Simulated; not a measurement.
# Se, a composed functional: a self-consistent calculation at fixed positions

Program: an electronic-structure code (development build), plane waves with its own PAW datasets. The system is an isolated atom, molecule or cluster in a periodic box.

## Input

Lengths are in Å, energies in eV and positions fractional. Keys for the starting density, mixing and convergence are left out.

```yaml
crystal:
  lattice:
    - [10.002597, 0.0, 0.0]
    - [0.0, 9.513863, 0.0]
    - [0.0, 0.0, 11.635098]
  atoms:
    - { symbol: Se, position: [0.551643, 0.967283, 0.259688] }
kpoints:
  mp_grid: { grid: [1, 1, 1], shift: [0.0, 0.0, 0.0] }
magnetization:
  spin_polarized: false
scf:
  occupations: { method: fermi_dirac }
  lower_state_search: "off"
hamiltonian:
  pseudopotentials: { kind: paw }
  xc:
    exchange: { pbe: { weight: 1.0, kappa: 0.996, mu: 0.2214 } }
    correlation: pbesol
basis:
  ecutwfc: 420
```

## Result

- Free energy: -5475.8573 eV per cell, -5475.8573 eV per atom (its zero depends on the PAW datasets)
- Energy extrapolated to zero smearing: -5475.6663 eV per cell
- Valence electrons: 16
- k-points at the start of the run: 1
- Spin: not polarised

Electrons near each atom are the smooth valence density's integral over a sphere (radii in Å: Se 1.40). The spheres may overlap, only waves up to 11 Å⁻¹ are summed, and the values aren't ionic charges.

| Atom | Electrons |
|---|---|
| Se 1 | 14.45 |

Long-wave Fourier components of the smooth valence density, as its integral over the cell times exp(-iG·r), in electrons:

| h k l | d, Å | Re | Im |
|---|---|---|---|
| 0 0 1 | 11.635 | -0.94 | -15.5 |
| 1 0 0 | 10.003 | -14.5 | 4.88 |
| 0 1 0 | 9.514 | 14.9 | 3.11 |
| 1 0 1 | 7.585 | 5.58 | 13.8 |
| 1 0 -1 | 7.585 | -3.87 | -14.3 |
| 0 1 1 | 7.365 | 2.13 | -14.6 |
| 0 1 -1 | 7.365 | -3.89 | 14.3 |
| 1 1 0 | 6.894 | -14.5 | 1.73 |
| 1 -1 0 | 6.894 | -12.6 | 7.39 |
| 1 1 1 | 5.931 | 2.54 | 14.0 |
| 1 1 -1 | 5.931 | -0.82 | -14.2 |
| 1 -1 1 | 5.931 | 7.91 | 11.8 |
| 1 -1 -1 | 5.931 | -6.42 | -12.7 |
| 0 0 2 | 5.817 | -14.0 | 1.72 |

This state isn't known to be the ground state.
